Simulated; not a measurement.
# Pt4Ho2, LDA with spin-orbit coupling: a self-consistent calculation at fixed positions

Program: an electronic-structure code (development build), plane waves with its own PAW datasets. The cell matches entry 1537883 of the Crystallography Open Database, at 0.999 times its volume per atom.

## Input

Lengths are in Å, energies in eV and positions fractional. Keys for the starting density, mixing and convergence are left out.

```yaml
crystal:
  lattice:
    - [0.0, 3.79113908, 3.79113908]
    - [3.79113908, 0.0, 3.79113908]
    - [3.79113908, 3.79113908, 0.0]
  atoms:
    - { symbol: Pt, position: [0.625, 0.625, 0.625] }
    - { symbol: Pt, position: [0.125, 0.625, 0.625] }
    - { symbol: Pt, position: [0.625, 0.625, 0.125] }
    - { symbol: Pt, position: [0.625, 0.125, 0.625] }
    - { symbol: Ho, position: [0.0, 0.0, 0.0], spin: 4, spin_axis: [0.0, 0.70711, 0.70711] }
    - { symbol: Ho, position: [0.25, 0.25, 0.25], spin: 4, spin_axis: [0.0, 0.70711, 0.70711] }
kpoints:
  mp_grid: { grid: [4, 4, 4], shift: [0.0, 0.0, 0.0] }
magnetization:
  noncollinear: true
  spin_orbit: true
scf:
  occupations: { method: gaussian, width: 0.0655 }
hamiltonian:
  pseudopotentials: { kind: paw_fr }
  xc: lda
basis:
  ecutwfc: 420
```

## Result

- Free energy: -71343.9778 eV per cell, -11890.6630 eV per atom (its zero depends on the PAW datasets)
- Energy extrapolated to zero smearing: -71343.9615 eV per cell
- Valence electrons: 114
- k-points at the start of the run: 18
- Spin: spinor wavefunctions
- Total spin moment of the cell: about (0.0, 4.8, 4.8) μB

Electrons near each atom are the smooth valence density's integral over a sphere (radii in Å: Pt 1.40, Ho 1.40). The spheres may overlap, only waves up to 11 Å⁻¹ are summed, and the values aren't ionic charges. The spin moments are the program's own, under a smooth weight round each atom that overlaps its neighbours', so an atom can show some of a neighbour's spin and they needn't add up to the total.

| Atom | Electrons | Spin moment (x, y, z), μB |
|---|---|---|
| Pt 1 | 17.18 | 0.00, 0.01, 0.01 |
| Pt 2 | 17.18 | 0.00, 0.01, 0.01 |
| Pt 3 | 17.18 | 0.00, 0.01, 0.01 |
| Pt 4 | 17.18 | 0.00, 0.01, 0.01 |
| Ho 5 | 18.95 | 0.00, 2.33, 2.33 |
| Ho 6 | 18.95 | 0.00, 2.33, 2.33 |

Long-wave Fourier components of the smooth valence density, as its integral over the cell times exp(-iG·r), in electrons:

| h k l | d, Å | Re | Im |
|---|---|---|---|
| 0 0 1 | 4.378 | -3.30 | 3.30 |
| 0 1 0 | 4.378 | -3.30 | 3.30 |
| 1 0 0 | 4.378 | -3.29 | 3.29 |
| 1 1 1 | 4.378 | -3.29 | -3.29 |
| 0 1 -1 | 2.681 | 24.7 | 0.00 |
| 1 0 -1 | 2.681 | 24.7 | 0.00 |
| 1 1 2 | 2.681 | 24.7 | 0.00 |
| 1 2 1 | 2.681 | 24.7 | 0.00 |
| 1 -1 0 | 2.681 | 24.7 | 0.00 |
| 2 1 1 | 2.681 | 24.7 | 0.00 |
| 0 1 2 | 2.286 | 21.9 | 21.9 |
| 0 2 1 | 2.286 | 21.9 | 21.9 |
| 1 0 2 | 2.286 | 21.9 | 21.9 |
| 1 1 -1 | 2.286 | 21.9 | -21.9 |

This state isn't known to be the ground state. An open f shell has many self-consistent states, and a run often ends in a higher one.
